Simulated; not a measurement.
# Pt4Dy2Si4, r2SCAN: a self-consistent calculation at fixed positions

Program: an electronic-structure code (development build), plane waves with its own PAW datasets. The cell is a slab in vacuum. It was generated, and needn't be a real material.

## Input

Lengths are in Å, energies in eV and positions fractional. Keys for the starting density, mixing and convergence are left out.

```yaml
crystal:
  lattice:
    - [8.493529, 0.0, 0.0]
    - [1.08296, 4.129463, 0.0]
    - [0.0, 0.0, 20.9713517]
  atoms:
    - { symbol: Pt, position: [0.392697, 0.300261, 0.40531484] }
    - { symbol: Pt, position: [0.959028, 0.514251, 0.52699611] }
    - { symbol: Pt, position: [0.195782, 0.887243, 0.46632575] }
    - { symbol: Pt, position: [0.778818, 0.111241, 0.59468516] }
    - { symbol: Dy, position: [0.80664, 0.079654, 0.43918589] }
    - { symbol: Dy, position: [0.396053, 0.256361, 0.55706962] }
    - { symbol: Si, position: [0.090938, 0.465211, 0.41647088] }
    - { symbol: Si, position: [0.69434, 0.711712, 0.5365778] }
    - { symbol: Si, position: [0.502183, 0.741761, 0.44245291] }
    - { symbol: Si, position: [0.079883, 0.999616, 0.57898526] }
kpoints:
  mp_grid: { grid: [3, 4, 1], shift: [0.0, 0.0, 0.0] }
magnetization:
  spin_polarized: false
scf:
  occupations: { method: fermi_dirac }
hamiltonian:
  pseudopotentials: { kind: paw }
  xc: r2scan
efield:
  axis: 3
  dipole_correction: true
  amplitude: 0.116
basis:
  ecutwfc: 500
```

## Result

- Free energy: -73933.7892 eV per cell, -7393.3789 eV per atom (its zero depends on the PAW datasets)
- Energy extrapolated to zero smearing: -73933.4036 eV per cell
- Valence electrons: 128
- k-points at the start of the run: 7
- Spin: not polarised

Electrons near each atom are the smooth valence density's integral over a sphere (radii in Å: Pt 1.40, Dy 1.40, Si 1.40). The spheres may overlap, only waves up to 11 Å⁻¹ are summed, and the values aren't ionic charges.

| Atom | Electrons |
|---|---|
| Pt 1 | 17.02 |
| Pt 2 | 17.24 |
| Pt 3 | 17.06 |
| Pt 4 | 16.97 |
| Dy 5 | 17.77 |
| Dy 6 | 17.72 |
| Si 7 | 3.36 |
| Si 8 | 3.82 |
| Si 9 | 3.43 |
| Si 10 | 3.28 |

Long-wave Fourier components of the smooth valence density, as its integral over the cell times exp(-iG·r), in electrons:

| h k l | d, Å | Re | Im |
|---|---|---|---|
| 0 0 1 | 20.971 | -115 | -1.80 |
| 0 0 2 | 10.486 | 82.5 | 2.94 |
| 1 0 0 | 8.216 | 4.82 | 0.36 |
| 1 0 1 | 7.650 | -15.7 | 4.59 |
| 1 0 -1 | 7.650 | 3.60 | -3.49 |
| 0 0 3 | 6.990 | -40.6 | -3.10 |
| 1 0 2 | 6.467 | 24.0 | -8.43 |
| 1 0 -2 | 6.467 | -5.39 | 2.63 |
| 1 0 3 | 5.324 | -26.0 | 9.12 |
| 1 0 -3 | 5.324 | -0.24 | 2.43 |
| 0 0 4 | 5.243 | 2.66 | 2.35 |
| 1 0 4 | 4.420 | 21.4 | -6.41 |
| 1 0 -4 | 4.420 | 10.4 | -9.69 |
| 0 0 5 | 4.194 | 22.6 | -1.04 |

This state isn't known to be the ground state.
